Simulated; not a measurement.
# Tm2Cl4, PBE +U: a self-consistent calculation at fixed positions

Program: an electronic-structure code (development build), plane waves with its own PAW datasets. The cell is a known structure type with other elements put in, at an estimated volume. It was generated, and needn't be a real material.

## Input

Lengths are in Å, energies in eV and positions fractional. Keys for the starting density, mixing and convergence are left out.

```yaml
crystal:
  lattice:
    - [3.29040098, 3.29040098, 0.0]
    - [-3.29040098, 3.29040098, 0.0]
    - [0.0, 0.0, 6.58080196]
  atoms:
    - { symbol: Tm, position: [0.0, 0.0, 0.0], spin: 1.0 }
    - { symbol: Tm, position: [0.5, 0.5, 0.5], spin: 1.0 }
    - { symbol: Cl, position: [0.5, 0.0, 0.25] }
    - { symbol: Cl, position: [0.0, 0.5, 0.75] }
    - { symbol: Cl, position: [0.5, 0.0, 0.75] }
    - { symbol: Cl, position: [0.0, 0.5, 0.25] }
kpoints:
  mp_grid: { grid: [4, 4, 3], shift: [0.0, 0.0, 0.5] }
magnetization:
  spin_polarized: true
scf:
  occupations: { method: fermi_dirac }
hamiltonian:
  pseudopotentials: { kind: paw }
  xc: pbe
  hubbard:
    projectors: all-electron-ortho-atomic
    sites: [{ species: Tm, l: f, u_eff: 5.16 }]
basis:
  ecutwfc: 420
```

## Result

- Free energy: -30153.9443 eV per cell, -5025.6574 eV per atom (its zero depends on the PAW datasets)
- Energy extrapolated to zero smearing: -30153.9443 eV per cell
- Valence electrons: 74
- k-points at the start of the run: 12
- Spin: collinear
- Total spin moment of the cell: about 2.0 μB

Electrons near each atom are the smooth valence density's integral over a sphere (radii in Å: Tm 1.40, Cl 1.28). The spheres may overlap, only waves up to 11 Å⁻¹ are summed, and the values aren't ionic charges. The spin moments are the program's own, from other spheres that don't overlap.

| Atom | Electrons | Spin moment, μB |
|---|---|---|
| Tm 1 | 20.94 | 1.00 |
| Tm 2 | 20.94 | 1.00 |
| Cl 3 | 6.30 | 0.00 |
| Cl 4 | 6.30 | 0.00 |
| Cl 5 | 6.30 | 0.00 |
| Cl 6 | 6.30 | 0.00 |

Long-wave Fourier components of the smooth valence density, as the integral over the cell of the density times exp(-iG·r), in electrons:

| h k l | d, Å | Re | Im |
|---|---|---|---|
| 0 1 1 | 3.799 | 35.6 | 0.00 |
| 0 1 -1 | 3.799 | 35.6 | 0.00 |
| 1 0 1 | 3.799 | 35.6 | 0.00 |
| 1 0 -1 | 3.799 | 35.6 | 0.00 |
| 0 0 2 | 3.290 | 17.4 | 0.00 |
| 1 1 0 | 3.290 | 17.4 | 0.00 |
| 1 -1 0 | 3.290 | 17.4 | 0.00 |
| 0 2 0 | 2.327 | 35.8 | 0.00 |
| 1 1 2 | 2.327 | 35.8 | 0.00 |
| 1 1 -2 | 2.327 | 35.8 | 0.00 |
| 1 -1 2 | 2.327 | 35.8 | 0.00 |
| 1 -1 -2 | 2.327 | 35.8 | 0.00 |
| 2 0 0 | 2.327 | 35.8 | 0.00 |
| 1 2 1 | 1.984 | 23.4 | 0.00 |

This state isn't known to be the ground state. An open f shell has many self-consistent states, and a run often ends in a higher one.
